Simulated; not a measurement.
# Sn4Cu4, r2SCAN: a self-consistent calculation at fixed positions

Program: an electronic-structure code (development build), plane waves with its own PAW datasets. The cell is a known structure type with other elements put in, then strained and with its atoms displaced. It was generated, and needn't be a real material.

## Input

Lengths are in Å, energies in eV and positions fractional. Keys for the starting density, mixing and convergence are left out.

```yaml
crystal:
  lattice:
    - [6.735735, 0.161735, 0.066794]
    - [0.086144, 3.688659, 0.028553]
    - [0.051648, 0.041452, 5.405191]
  atoms:
    - { symbol: Sn, position: [0.055353, 0.180466, 0.860835] }
    - { symbol: Sn, position: [0.410415, 0.703923, 0.328586] }
    - { symbol: Sn, position: [0.565016, 0.189864, 0.687225] }
    - { symbol: Sn, position: [0.967637, 0.810239, 0.158949] }
    - { symbol: Cu, position: [0.172227, 0.206064, 0.43616] }
    - { symbol: Cu, position: [0.370263, 0.760019, 0.841121] }
    - { symbol: Cu, position: [0.608405, 0.202789, 0.090725] }
    - { symbol: Cu, position: [0.868611, 0.733295, 0.605609] }
kpoints:
  mp_grid: { grid: [3, 5, 4], shift: [0.0, 0.0, 0.0] }
magnetization:
  spin_polarized: false
scf:
  occupations: { method: tetrahedron }
  lower_state_search: "off"
hamiltonian:
  pseudopotentials: { kind: paw }
  xc: r2scan
basis:
  ecutwfc: 500
```

## Result

- Free energy: -50671.7270 eV per cell, -6333.9659 eV per atom (its zero depends on the PAW datasets)
- Valence electrons: 132
- k-points at the start of the run: 31
- Spin: not polarised

Electrons near each atom are the smooth valence density's integral over a sphere (radii in Å: Sn 1.40, Cu 1.40). The spheres may overlap, only waves up to 11 Å⁻¹ are summed, and the values aren't ionic charges.

| Atom | Electrons |
|---|---|
| Sn 1 | 12.91 |
| Sn 2 | 12.58 |
| Sn 3 | 12.73 |
| Sn 4 | 12.80 |
| Cu 5 | 18.83 |
| Cu 6 | 18.92 |
| Cu 7 | 18.80 |
| Cu 8 | 18.60 |

Long-wave Fourier components of the smooth valence density, as its integral over the cell times exp(-iG·r), in electrons:

| h k l | d, Å | Re | Im |
|---|---|---|---|
| 1 0 0 | 6.729 | -3.72 | -7.78 |
| 0 0 1 | 5.404 | -1.91 | 8.77 |
| 1 0 1 | 4.253 | -15.0 | 5.16 |
| 1 0 -1 | 4.175 | -11.7 | 6.81 |
| 0 1 0 | 3.685 | 16.7 | 1.67 |
| 2 0 0 | 3.365 | 17.6 | 2.23 |
| 1 1 0 | 3.298 | 2.14 | 4.44 |
| 1 -1 0 | 3.170 | 3.00 | -5.81 |
| 0 1 1 | 3.066 | -2.54 | -2.85 |
| 0 1 -1 | 3.024 | 13.7 | -4.81 |
| 2 0 1 | 2.881 | -0.38 | -6.43 |
| 1 1 1 | 2.844 | 33.9 | 3.18 |
| 2 0 -1 | 2.832 | 29.3 | -7.73 |
| 1 1 -1 | 2.788 | 18.9 | 9.58 |

This state isn't known to be the ground state.
